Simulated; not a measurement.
# Ga2N2, LDA with spin-orbit coupling: a self-consistent calculation at fixed positions

Program: an electronic-structure code (development build), plane waves with its own PAW datasets. The cell matches entry 9011658 of the Crystallography Open Database, at 1.026 times its volume per atom.

## Input

Lengths are in Å, energies in eV and positions fractional. Keys for the starting density, mixing and convergence are left out.

```yaml
crystal:
  lattice:
    - [1.608856, 2.786619, 0.0]
    - [-1.608856, 2.786619, 0.0]
    - [0.0, 0.0, 5.234077]
  atoms:
    - { symbol: Ga, position: [0.66667, 0.66666, 0.0] }
    - { symbol: Ga, position: [0.33334, 0.33333, 0.5] }
    - { symbol: "N", position: [0.66667, 0.66666, 0.375] }
    - { symbol: "N", position: [0.33334, 0.33333, 0.875] }
kpoints:
  mp_grid: { grid: [6, 6, 4], shift: [0.0, 0.0, 0.5] }
magnetization:
  noncollinear: true
  spin_orbit: true
scf:
  occupations: { method: fermi_dirac }
hamiltonian:
  pseudopotentials: { kind: paw_fr }
  xc: lda
basis:
  ecutwfc: 420
```

## Result

- Free energy: -8164.2351 eV per cell, -2041.0588 eV per atom (its zero depends on the PAW datasets)
- Energy extrapolated to zero smearing: -8164.2351 eV per cell
- Valence electrons: 36
- k-points at the start of the run: 14
- Spin: spinor wavefunctions, with every site's spin moment under 0.01 μB

Electrons near each atom are the smooth valence density's integral over a sphere (radii in Å: Ga 1.40, N 1.02). The spheres may overlap, only waves up to 11 Å⁻¹ are summed, and the values aren't ionic charges.

| Atom | Electrons |
|---|---|
| Ga 1 | 12.86 |
| Ga 2 | 12.86 |
| N 3 | 4.94 |
| N 4 | 4.94 |

Long-wave Fourier components of the smooth valence density, as its integral over the cell times exp(-iG·r), in electrons:

| h k l | d, Å | Re | Im |
|---|---|---|---|
| 1 1 0 | 2.787 | -12.0 | 0.00 |
| 0 1 0 | 2.787 | -12.0 | 0.00 |
| 1 0 0 | 2.787 | -12.0 | 0.00 |
| 0 0 2 | 2.617 | 16.7 | 6.16 |
| 0 1 1 | 2.460 | 3.49 | 10.5 |
| 0 1 -1 | 2.460 | -3.49 | 10.5 |
| 1 0 1 | 2.460 | 3.49 | 10.5 |
| 1 0 -1 | 2.460 | -3.49 | 10.5 |
| 1 1 1 | 2.460 | -3.49 | -10.5 |
| 1 1 -1 | 2.460 | 3.49 | -10.5 |
| 1 1 2 | 1.908 | -6.75 | -1.84 |
| 1 1 -2 | 1.908 | -6.75 | 1.84 |
| 0 1 2 | 1.908 | -6.75 | -1.84 |
| 0 1 -2 | 1.908 | -6.75 | 1.84 |

This state isn't known to be the ground state.
